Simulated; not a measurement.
# Ni5Ta, PBEsol: a self-consistent calculation at fixed positions

Program: an electronic-structure code (development build), plane waves with its own PAW datasets. The cell is a known structure type with other elements put in, then strained and with its atoms displaced. It was generated, and needn't be a real material.

## Input

Lengths are in Å, energies in eV and positions fractional. Keys for the starting density, mixing and convergence are left out.

```yaml
crystal:
  lattice:
    - [2.338208, 4.105842, -0.003319]
    - [-2.263384, 4.062642, -0.048033]
    - [0.037352, -0.024767, 3.810203]
  atoms:
    - { symbol: Ni, position: [0.440094, 0.515806, 0.456893] }
    - { symbol: Ni, position: [0.523145, 0.017698, 0.499696] }
    - { symbol: Ni, position: [0.036079, 0.495697, 0.478598] }
    - { symbol: Ni, position: [0.359955, 0.304468, 0.025095] }
    - { symbol: Ni, position: [0.693413, 0.633646, 0.96757] }
    - { symbol: Ta, position: [0.034604, 0.965077, 0.947276] }
kpoints:
  mp_grid: { grid: [5, 5, 5], shift: [0.0, 0.5, 0.5] }
magnetization:
  spin_polarized: false
scf:
  occupations: { method: fermi_dirac }
  lower_state_search: "off"
hamiltonian:
  pseudopotentials: { kind: paw }
  xc: pbesol
basis:
  ecutwfc: 420
```

## Result

- Free energy: -38829.9345 eV per cell, -6471.6557 eV per atom (its zero depends on the PAW datasets)
- Energy extrapolated to zero smearing: -38829.8233 eV per cell
- Valence electrons: 103
- k-points at the start of the run: 63
- Spin: not polarised

Electrons near each atom are the smooth valence density's integral over a sphere (radii in Å: Ni 1.38, Ta 1.40). The spheres may overlap, only waves up to 11 Å⁻¹ are summed, and the values aren't ionic charges.

| Atom | Electrons |
|---|---|
| Ni 1 | 18.84 |
| Ni 2 | 18.40 |
| Ni 3 | 18.64 |
| Ni 4 | 18.69 |
| Ni 5 | 18.10 |
| Ta 6 | 11.00 |

Long-wave Fourier components of the smooth valence density, as its integral over the cell times exp(-iG·r), in electrons:

| h k l | d, Å | Re | Im |
|---|---|---|---|
| 1 1 0 | 4.083 | -21.4 | 10.8 |
| 1 0 0 | 4.041 | -21.1 | -6.16 |
| 0 1 0 | 3.977 | -22.2 | -1.71 |
| 0 0 1 | 3.809 | -7.01 | -2.68 |
| 1 1 -1 | 2.804 | 0.83 | -9.77 |
| 1 0 1 | 2.787 | -0.58 | 10.4 |
| 0 1 -1 | 2.784 | 9.07 | -6.86 |
| 1 1 1 | 2.768 | 11.6 | -9.47 |
| 1 0 -1 | 2.757 | 10.0 | 2.70 |
| 0 1 1 | 2.719 | 0.87 | 5.05 |
| 2 1 0 | 2.362 | 18.6 | -11.2 |
| 1 2 0 | 2.324 | 16.2 | 6.25 |
| 1 -1 0 | 2.300 | 13.1 | -1.45 |
| 2 2 0 | 2.042 | 20.4 | -4.32 |

This state isn't known to be the ground state.
